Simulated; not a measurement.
# NPCa3, r2SCAN: a self-consistent calculation at fixed positions

Program: an electronic-structure code (development build), plane waves with its own PAW datasets. The cell is a known structure type with other elements put in, then strained and with its atoms displaced. It was generated, and needn't be a real material.

## Input

Lengths are in Å, energies in eV and positions fractional. Keys for the starting density, mixing and convergence are left out.

```yaml
crystal:
  lattice:
    - [4.865249, -0.065977, -0.111002]
    - [-0.065977, 4.682904, 0.090171]
    - [-0.111002, 0.090171, 4.829021]
  atoms:
    - { symbol: "N", position: [0.003043, 0.002556, 0.997094] }
    - { symbol: P, position: [0.502108, 0.487854, 0.493309] }
    - { symbol: Ca, position: [0.995616, 0.513421, 0.510456] }
    - { symbol: Ca, position: [0.492909, 0.004733, 0.50903] }
    - { symbol: Ca, position: [0.49339, 0.503377, 0.984471] }
kpoints:
  mp_grid: { grid: [4, 4, 4], shift: [0.5, 0.0, 0.5] }
magnetization:
  spin_polarized: false
scf:
  occupations: { method: cold, width: 0.1052 }
  lower_state_search: "off"
hamiltonian:
  pseudopotentials: { kind: paw }
  xc: r2scan
basis:
  ecutwfc: 500
```

## Result

- Free energy: -6606.7743 eV per cell, -1321.3549 eV per atom (its zero depends on the PAW datasets)
- Energy extrapolated to zero smearing: -6606.7743 eV per cell
- Valence electrons: 40
- k-points at the start of the run: 32
- Spin: not polarised

Electrons near each atom are the smooth valence density's integral over a sphere (radii in Å: N 1.02, P 1.39, Ca 1.40). The spheres may overlap, only waves up to 11 Å⁻¹ are summed, and the values aren't ionic charges.

| Atom | Electrons |
|---|---|
| N 1 | 4.33 |
| P 2 | 5.40 |
| Ca 3 | 8.70 |
| Ca 4 | 8.85 |
| Ca 5 | 8.72 |

Long-wave Fourier components of the smooth valence density, as its integral over the cell times exp(-iG·r), in electrons:

| h k l | d, Å | Re | Im |
|---|---|---|---|
| 1 0 0 | 4.860 | -6.74 | -0.48 |
| 0 0 1 | 4.823 | -6.73 | 1.61 |
| 0 1 0 | 4.679 | -6.54 | 0.20 |
| 1 0 -1 | 3.503 | 0.41 | 0.11 |
| 0 1 1 | 3.422 | 0.25 | -0.55 |
| 1 -1 0 | 3.416 | 0.33 | -1.01 |
| 1 0 1 | 3.349 | 0.30 | -0.63 |
| 1 1 0 | 3.327 | 0.20 | 0.40 |
| 0 1 -1 | 3.298 | 0.20 | 0.41 |
| 1 -1 -1 | 2.868 | 17.6 | 1.63 |
| 1 1 -1 | 2.744 | 17.1 | -0.19 |
| 1 1 1 | 2.733 | 17.0 | -0.44 |
| 1 -1 1 | 2.714 | 16.9 | 1.29 |
| 2 0 0 | 2.430 | 17.5 | 0.91 |

This state isn't known to be the ground state.
